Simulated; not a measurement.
# Y2O2Cl2, r2SCAN: a self-consistent calculation at fixed positions

Program: an electronic-structure code (development build), plane waves with its own PAW datasets. The cell is strained, with displaced atoms. It was generated, and needn't be a real material.

## Input

Lengths are in Å, energies in eV and positions fractional. Keys for the starting density, mixing and convergence are left out.

```yaml
crystal:
  lattice:
    - [4.038131, -0.022079, 0.00161]
    - [-0.022079, 3.877603, -0.003919]
    - [0.002721, -0.006624, 6.621907]
  atoms:
    - { symbol: "Y", position: [0.0045, 0.457925, 0.182029] }
    - { symbol: "Y", position: [0.511468, 0.996421, 0.818659] }
    - { symbol: O, position: [0.002544, 0.986115, 0.007921] }
    - { symbol: O, position: [0.483758, 0.4912, 0.99066] }
    - { symbol: Cl, position: [0.98866, 0.50398, 0.642642] }
    - { symbol: Cl, position: [0.527802, 0.987291, 0.362376] }
kpoints:
  mp_grid: { grid: [5, 5, 3], shift: [0.0, 0.5, 0.5] }
magnetization:
  spin_polarized: false
scf:
  occupations: { method: fermi_dirac }
  lower_state_search: "off"
hamiltonian:
  pseudopotentials: { kind: paw }
  xc: r2scan
basis:
  ecutwfc: 500
```

## Result

- Free energy: -11038.5740 eV per cell, -1839.7623 eV per atom (its zero depends on the PAW datasets)
- Energy extrapolated to zero smearing: -11038.5740 eV per cell
- Valence electrons: 48
- k-points at the start of the run: 38
- Spin: not polarised

Electrons near each atom are the smooth valence density's integral over a sphere (radii in Å: Y 1.40, O 0.95, Cl 1.28). The spheres may overlap, only waves up to 11 Å⁻¹ are summed, and the values aren't ionic charges.

| Atom | Electrons |
|---|---|
| Y 1 | 8.83 |
| Y 2 | 8.82 |
| O 3 | 5.75 |
| O 4 | 5.75 |
| Cl 5 | 6.29 |
| Cl 6 | 6.29 |

Long-wave Fourier components of the smooth valence density, as the integral over the cell of the density times exp(-iG·r), in electrons:

| h k l | d, Å | Re | Im |
|---|---|---|---|
| 0 0 1 | 6.622 | 11.3 | 0.16 |
| 1 0 0 | 4.038 | 0.10 | 0.88 |
| 0 1 0 | 3.877 | 0.20 | -0.94 |
| 1 0 1 | 3.449 | -0.12 | -6.17 |
| 1 0 -1 | 3.446 | 0.27 | 3.86 |
| 0 1 -1 | 3.349 | 1.32 | -4.32 |
| 0 1 1 | 3.343 | -1.30 | 2.91 |
| 0 0 2 | 3.311 | 0.75 | 0.16 |
| 1 -1 0 | 2.812 | -7.00 | 2.11 |
| 1 1 0 | 2.781 | -7.04 | 0.27 |
| 1 -1 1 | 2.591 | 9.63 | -0.02 |
| 1 -1 -1 | 2.587 | 6.68 | 0.40 |
| 1 1 -1 | 2.565 | 8.89 | 0.64 |
| 1 1 1 | 2.563 | 7.20 | 0.39 |

This state isn't known to be the ground state.
